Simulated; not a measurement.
# Sc3CoC4, PBE: a self-consistent calculation at fixed positions

Program: an electronic-structure code (development build), plane waves with its own PAW datasets. The cell is strained, with displaced atoms. It was generated, and needn't be a real material.

## Input

Lengths are in Å, energies in eV and positions fractional. Keys for the starting density, mixing and convergence are left out.

```yaml
crystal:
  lattice:
    - [0.023877, 4.402096, 0.015368]
    - [3.36714, 0.018472, -0.003527]
    - [1.701759, 2.189214, -5.98056]
  atoms:
    - { symbol: Sc, position: [0.012898, 0.501209, 0.020948] }
    - { symbol: Sc, position: [0.688439, 0.686891, 0.628229] }
    - { symbol: Sc, position: [0.345662, 0.303382, 0.36893] }
    - { symbol: Co, position: [0.500051, 0.991728, 0.002201] }
    - { symbol: C, position: [0.010428, 0.920591, 0.256249] }
    - { symbol: C, position: [0.724145, 0.873784, 0.238086] }
    - { symbol: C, position: [0.935884, 0.153837, 0.753488] }
    - { symbol: C, position: [0.301679, 0.157405, 0.739096] }
kpoints:
  mp_grid: { grid: [4, 6, 3], shift: [0.5, 0.5, 0.5] }
magnetization:
  spin_polarized: false
scf:
  occupations: { method: fermi_dirac }
  lower_state_search: "off"
hamiltonian:
  pseudopotentials: { kind: paw }
  xc: pbe
basis:
  ecutwfc: 420
```

## Result

- Free energy: -12539.9330 eV per cell, -1567.4916 eV per atom (its zero depends on the PAW datasets)
- Energy extrapolated to zero smearing: -12539.8743 eV per cell
- Valence electrons: 66
- k-points at the start of the run: 36
- Spin: not polarised

Electrons near each atom are the smooth valence density's integral over a sphere (radii in Å: Sc 1.40, Co 1.39, C 1.06). The spheres may overlap, only waves up to 11 Å⁻¹ are summed, and the values aren't ionic charges.

| Atom | Electrons |
|---|---|
| Sc 1 | 10.10 |
| Sc 2 | 9.95 |
| Sc 3 | 9.86 |
| Co 4 | 17.18 |
| C 5 | 4.36 |
| C 6 | 4.43 |
| C 7 | 3.92 |
| C 8 | 3.92 |

Long-wave Fourier components of the smooth valence density, as its integral over the cell times exp(-iG·r), in electrons:

| h k l | d, Å | Re | Im |
|---|---|---|---|
| 0 0 1 | 5.986 | 12.1 | -1.53 |
| 1 0 0 | 4.141 | -9.67 | 1.28 |
| 1 0 1 | 4.122 | -7.23 | -1.27 |
| 0 1 1 | 3.243 | 7.69 | 0.15 |
| 0 1 0 | 3.239 | 8.28 | -0.59 |
| 0 0 2 | 2.993 | 8.64 | -2.49 |
| 1 0 -1 | 2.967 | 2.44 | -0.31 |
| 1 0 2 | 2.946 | 1.47 | -3.21 |
| 1 1 1 | 2.688 | -2.31 | -0.32 |
| 1 -1 0 | 2.660 | -1.53 | 0.47 |
| 0 1 2 | 2.576 | 11.2 | 3.02 |
| 0 1 -1 | 2.571 | 10.4 | 1.47 |
| 1 1 0 | 2.455 | -23.3 | 0.81 |
| 1 1 2 | 2.450 | -23.5 | 2.23 |

This state isn't known to be the ground state.
